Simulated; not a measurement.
# Fe2P2, PBE +U: a self-consistent calculation at fixed positions

Program: an electronic-structure code (development build), plane waves with its own PAW datasets. The cell is a known structure type with other elements put in, at an estimated volume. It was generated, and needn't be a real material.

## Input

Lengths are in Å, energies in eV and positions fractional. Keys for the starting density, mixing and convergence are left out.

```yaml
crystal:
  lattice:
    - [2.73862717, 2.73862717, 0.0]
    - [-2.73862717, 2.73862717, 0.0]
    - [0.0, 0.0, 5.47725434]
  atoms:
    - { symbol: Fe, position: [0.0, 0.0, 0.0], spin: 5.0 }
    - { symbol: Fe, position: [0.5, 0.5, 0.5], spin: -5.0 }
    - { symbol: P, position: [0.5, 0.0, 0.25] }
    - { symbol: P, position: [0.0, 0.5, 0.75] }
kpoints:
  mp_grid: { grid: [5, 5, 4], shift: [0.5, 0.5, 0.0] }
magnetization:
  spin_polarized: true
scf:
  occupations: { method: fermi_dirac, width: 0.0319 }
  lower_state_search: "off"
hamiltonian:
  pseudopotentials: { kind: paw }
  xc: pbe
  hubbard:
    projectors: all-electron-ortho-atomic
    sites: [{ species: Fe, l: d, u_eff: 3.46 }]
basis:
  ecutwfc: 420
```

## Result

- Free energy: -10467.4746 eV per cell, -2616.8686 eV per atom (its zero depends on the PAW datasets)
- Energy extrapolated to zero smearing: -10467.4734 eV per cell
- Valence electrons: 42
- k-points at the start of the run: 18
- Spin: collinear
- Total spin moment of the cell: about 0.0 μB

Electrons near each atom are the smooth valence density's integral over a sphere (radii in Å: Fe 1.40, P 1.39). The spheres may overlap, only waves up to 11 Å⁻¹ are summed, and the values aren't ionic charges. The spin moments are the program's own, from other spheres that don't overlap.

| Atom | Electrons | Spin moment, μB |
|---|---|---|
| Fe 1 | 15.38 | 3.37 |
| Fe 2 | 15.38 | -3.37 |
| P 3 | 4.64 | 0.00 |
| P 4 | 4.64 | 0.00 |

Long-wave Fourier components of the smooth valence density, as the integral over the cell of the density times exp(-iG·r), in electrons:

| h k l | d, Å | Re | Im |
|---|---|---|---|
| 0 1 1 | 3.162 | 23.2 | -4.02 |
| 0 1 -1 | 3.162 | 23.2 | 4.02 |
| 1 0 1 | 3.162 | 23.2 | 4.02 |
| 1 0 -1 | 3.162 | 23.2 | -4.02 |
| 0 0 2 | 2.739 | 18.6 | 0.00 |
| 1 1 0 | 2.739 | 18.5 | 0.00 |
| 1 -1 0 | 2.739 | 18.5 | 0.00 |
| 0 2 0 | 1.937 | 16.6 | 0.00 |
| 1 1 2 | 1.937 | 16.7 | 0.00 |
| 1 1 -2 | 1.937 | 16.7 | 0.00 |
| 1 -1 2 | 1.937 | 16.7 | 0.00 |
| 1 -1 -2 | 1.937 | 16.7 | 0.00 |
| 2 0 0 | 1.937 | 16.6 | 0.00 |
| 0 1 3 | 1.651 | 13.6 | -0.26 |

This state isn't known to be the ground state.
